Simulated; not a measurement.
# In4N4, r2SCAN: a self-consistent calculation at fixed positions

Program: an electronic-structure code (development build), plane waves with its own PAW datasets. The cell is a known structure type with other elements put in, at an estimated volume, with no exact symmetry. It was generated, and needn't be a real material.

## Input

Lengths are in Å, energies in eV and positions fractional. Keys for the starting density, mixing and convergence are left out.

```yaml
crystal:
  lattice:
    - [5.20465273, 3.00707137, 0.01289823]
    - [-1.73109421, 3.00050603, -0.00550717]
    - [0.01482862, -0.00168581, 5.58470897]
  atoms:
    - { symbol: In, position: [0.161733, 0.507322, 0.993273] }
    - { symbol: In, position: [0.666422, 0.999303, 0.990195] }
    - { symbol: In, position: [0.340561, 0.007164, 0.508281] }
    - { symbol: In, position: [0.825133, 0.521403, 0.508154] }
    - { symbol: "N", position: [0.174494, 0.505844, 0.391915] }
    - { symbol: "N", position: [0.66176, 0.991199, 0.373882] }
    - { symbol: "N", position: [0.322136, 0.004367, 0.882526] }
    - { symbol: "N", position: [0.842418, 0.500019, 0.887717] }
kpoints:
  mp_grid: { grid: [3, 5, 3], shift: [0.0, 0.0, 0.5] }
magnetization:
  spin_polarized: false
scf:
  occupations: { method: fermi_dirac }
  lower_state_search: "off"
hamiltonian:
  pseudopotentials: { kind: paw }
  xc: r2scan
basis:
  ecutwfc: 500
```

## Result

- Free energy: -23986.6461 eV per cell, -2998.3308 eV per atom (its zero depends on the PAW datasets)
- Energy extrapolated to zero smearing: -23986.6458 eV per cell
- Valence electrons: 72
- k-points at the start of the run: 23
- Spin: not polarised

Electrons near each atom are the smooth valence density's integral over a sphere (radii in Å: In 1.40, N 1.02). The spheres may overlap, only waves up to 11 Å⁻¹ are summed, and the values aren't ionic charges.

| Atom | Electrons |
|---|---|
| In 1 | 11.92 |
| In 2 | 11.80 |
| In 3 | 11.93 |
| In 4 | 11.79 |
| N 5 | 4.91 |
| N 6 | 4.97 |
| N 7 | 5.00 |
| N 8 | 5.02 |

Long-wave Fourier components of the smooth valence density, as the integral over the cell of the density times exp(-iG·r), in electrons:

| h k l | d, Å | Re | Im |
|---|---|---|---|
| 1 0 0 | 6.011 | -0.45 | 0.17 |
| 0 0 1 | 5.585 | 0.05 | 2.09 |
| 1 0 1 | 4.100 | 1.75 | 0.49 |
| 1 0 -1 | 4.083 | 1.18 | -0.54 |
| 0 1 0 | 3.464 | 0.08 | 1.42 |
| 2 0 0 | 3.005 | -22.0 | -0.33 |
| 1 1 0 | 3.002 | -23.3 | 0.72 |
| 1 -1 0 | 3.001 | -21.2 | -0.89 |
| 0 1 -1 | 2.948 | -0.12 | -0.54 |
| 0 1 1 | 2.939 | 0.35 | -0.63 |
| 0 0 2 | 2.792 | 29.7 | 13.2 |
| 2 0 1 | 2.651 | -6.72 | -16.2 |
| 1 -1 1 | 2.649 | 5.78 | 14.8 |
| 1 1 -1 | 2.645 | -6.23 | 15.4 |

This state isn't known to be the ground state.
